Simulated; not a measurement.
# S4GaYCd, PBEsol: a self-consistent calculation at fixed positions

Program: an electronic-structure code (development build), plane waves with its own PAW datasets. The cell is a known structure type with other elements put in, at an estimated volume. It was generated, and needn't be a real material.

## Input

Lengths are in Å, energies in eV and positions fractional. Keys for the starting density, mixing and convergence are left out.

```yaml
crystal:
  lattice:
    - [3.990067, 0.0, 0.0]
    - [-1.995034, 3.4555, 0.0]
    - [0.0, 0.0, 12.968992]
  atoms:
    - { symbol: S, position: [0.0, 0.0, 0.342] }
    - { symbol: S, position: [0.3333, 0.6667, 0.102] }
    - { symbol: Ga, position: [0.3333, 0.6667, 0.286] }
    - { symbol: "Y", position: [0.3333, 0.6667, 0.804] }
    - { symbol: Cd, position: [0.0, 0.0, 0.537] }
    - { symbol: S, position: [0.6667, 0.3333, 0.923] }
    - { symbol: S, position: [0.3333, 0.6667, 0.611] }
kpoints:
  mp_grid: { grid: [5, 5, 2], shift: [0.0, 0.0, 0.0] }
magnetization:
  spin_polarized: false
scf:
  occupations: { method: fermi_dirac }
  lower_state_search: "off"
hamiltonian:
  pseudopotentials: { kind: paw }
  xc: pbesol
total_charge: -1
basis:
  ecutwfc: 420
```

## Result

- Free energy: -19258.7167 eV per cell, -2751.2452 eV per atom (its zero depends on the PAW datasets)
- Energy extrapolated to zero smearing: -19258.6107 eV per cell
- Valence electrons: 69
- k-points at the start of the run: 18
- Spin: not polarised

Electrons near each atom are the smooth valence density's integral over a sphere (radii in Å: S 1.32, Ga 1.40, Y 1.40, Cd 1.40). The spheres may overlap, only waves up to 11 Å⁻¹ are summed, and the values aren't ionic charges.

| Atom | Electrons |
|---|---|
| S 1 | 5.40 |
| S 2 | 5.08 |
| Ga 3 | 12.07 |
| Y 4 | 8.96 |
| Cd 5 | 18.88 |
| S 6 | 5.23 |
| S 7 | 5.51 |

Long-wave Fourier components of the smooth valence density, as its integral over the cell times exp(-iG·r), in electrons:

| h k l | d, Å | Re | Im |
|---|---|---|---|
| 0 0 1 | 12.969 | -16.0 | 0.05 |
| 0 0 2 | 6.484 | 1.81 | 1.48 |
| 0 0 3 | 4.323 | -7.07 | 17.7 |
| 1 -1 0 | 3.455 | 5.13 | 16.4 |
| 0 1 0 | 3.455 | 5.14 | 16.4 |
| 1 0 0 | 3.455 | 5.14 | -16.4 |
| 1 -1 1 | 3.339 | -12.5 | -0.77 |
| 1 -1 -1 | 3.339 | -21.3 | -4.32 |
| 0 1 1 | 3.339 | -12.5 | -0.77 |
| 0 1 -1 | 3.339 | -21.3 | -4.32 |
| 1 0 1 | 3.339 | -21.3 | 4.32 |
| 1 0 -1 | 3.339 | -12.5 | 0.77 |
| 0 0 4 | 3.242 | 6.72 | -26.2 |
| 1 -1 2 | 3.050 | 16.1 | -16.8 |

This state isn't known to be the ground state.
